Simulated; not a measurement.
# Pr2O4, PBE +U: a self-consistent calculation at fixed positions

Program: an electronic-structure code (development build), plane waves with its own PAW datasets. The cell is a known structure type with other elements put in, at an estimated volume. It was generated, and needn't be a real material.

## Input

Lengths are in Å, energies in eV and positions fractional. Keys for the starting density, mixing and convergence are left out.

```yaml
crystal:
  lattice:
    - [2.74068505, 2.74068505, 0.0]
    - [-2.74068505, 2.74068505, 0.0]
    - [0.0, 0.0, 5.48137011]
  atoms:
    - { symbol: Pr, position: [0.0, 0.0, 0.0], spin: 1.0 }
    - { symbol: Pr, position: [0.5, 0.5, 0.5], spin: 1.0 }
    - { symbol: O, position: [0.5, 0.0, 0.25] }
    - { symbol: O, position: [0.0, 0.5, 0.75] }
    - { symbol: O, position: [0.5, 0.0, 0.75] }
    - { symbol: O, position: [0.0, 0.5, 0.25] }
kpoints:
  mp_grid: { grid: [5, 5, 4], shift: [0.5, 0.5, 0.0] }
magnetization:
  spin_polarized: true
scf:
  occupations: { method: gaussian, width: 0.0954 }
hamiltonian:
  pseudopotentials: { kind: paw }
  xc: pbe
  hubbard:
    projectors: all-electron-ortho-atomic
    sites: [{ species: Pr, l: f, u_eff: 2.73 }]
basis:
  ecutwfc: 420
```

## Result

- Free energy: -16145.6702 eV per cell, -2690.9450 eV per atom (its zero depends on the PAW datasets)
- Energy extrapolated to zero smearing: -16145.6702 eV per cell
- Valence electrons: 50
- k-points at the start of the run: 51 (the crystal's symmetry wasn't imposed)
- Spin: collinear
- Total spin moment of the cell: about 2.0 μB

Electrons near each atom are the smooth valence density's integral over a sphere (radii in Å: Pr 1.40, O 0.95). The spheres may overlap, only waves up to 11 Å⁻¹ are summed, and the values aren't ionic charges. The spin moments are the program's own, from other spheres that don't overlap.

| Atom | Electrons | Spin moment, μB |
|---|---|---|
| Pr 1 | 10.41 | 1.14 |
| Pr 2 | 10.41 | 1.14 |
| O 3 | 5.66 | -0.10 |
| O 4 | 5.66 | -0.10 |
| O 5 | 5.66 | -0.10 |
| O 6 | 5.66 | -0.10 |

Long-wave Fourier components of the smooth valence density, as its integral over the cell times exp(-iG·r), in electrons:

| h k l | d, Å | Re | Im |
|---|---|---|---|
| 0 1 1 | 3.165 | 11.9 | 0.00 |
| 0 1 -1 | 3.165 | 11.9 | 0.00 |
| 1 0 1 | 3.165 | 11.9 | 0.00 |
| 1 0 -1 | 3.165 | 11.9 | 0.00 |
| 0 0 2 | 2.741 | -7.48 | 0.00 |
| 1 1 0 | 2.741 | -7.49 | 0.00 |
| 1 -1 0 | 2.741 | -7.48 | 0.00 |
| 1 1 2 | 1.938 | 15.7 | 0.00 |
| 1 1 -2 | 1.938 | 15.7 | 0.00 |
| 1 -1 2 | 1.938 | 15.7 | 0.00 |
| 1 -1 -2 | 1.938 | 15.7 | 0.00 |
| 2 0 0 | 1.938 | 15.7 | 0.00 |
| 0 2 0 | 1.938 | 15.7 | 0.00 |
| 0 1 3 | 1.653 | 1.97 | 0.00 |

This state isn't known to be the ground state. An open f shell has many self-consistent states, and a run often ends in a higher one.
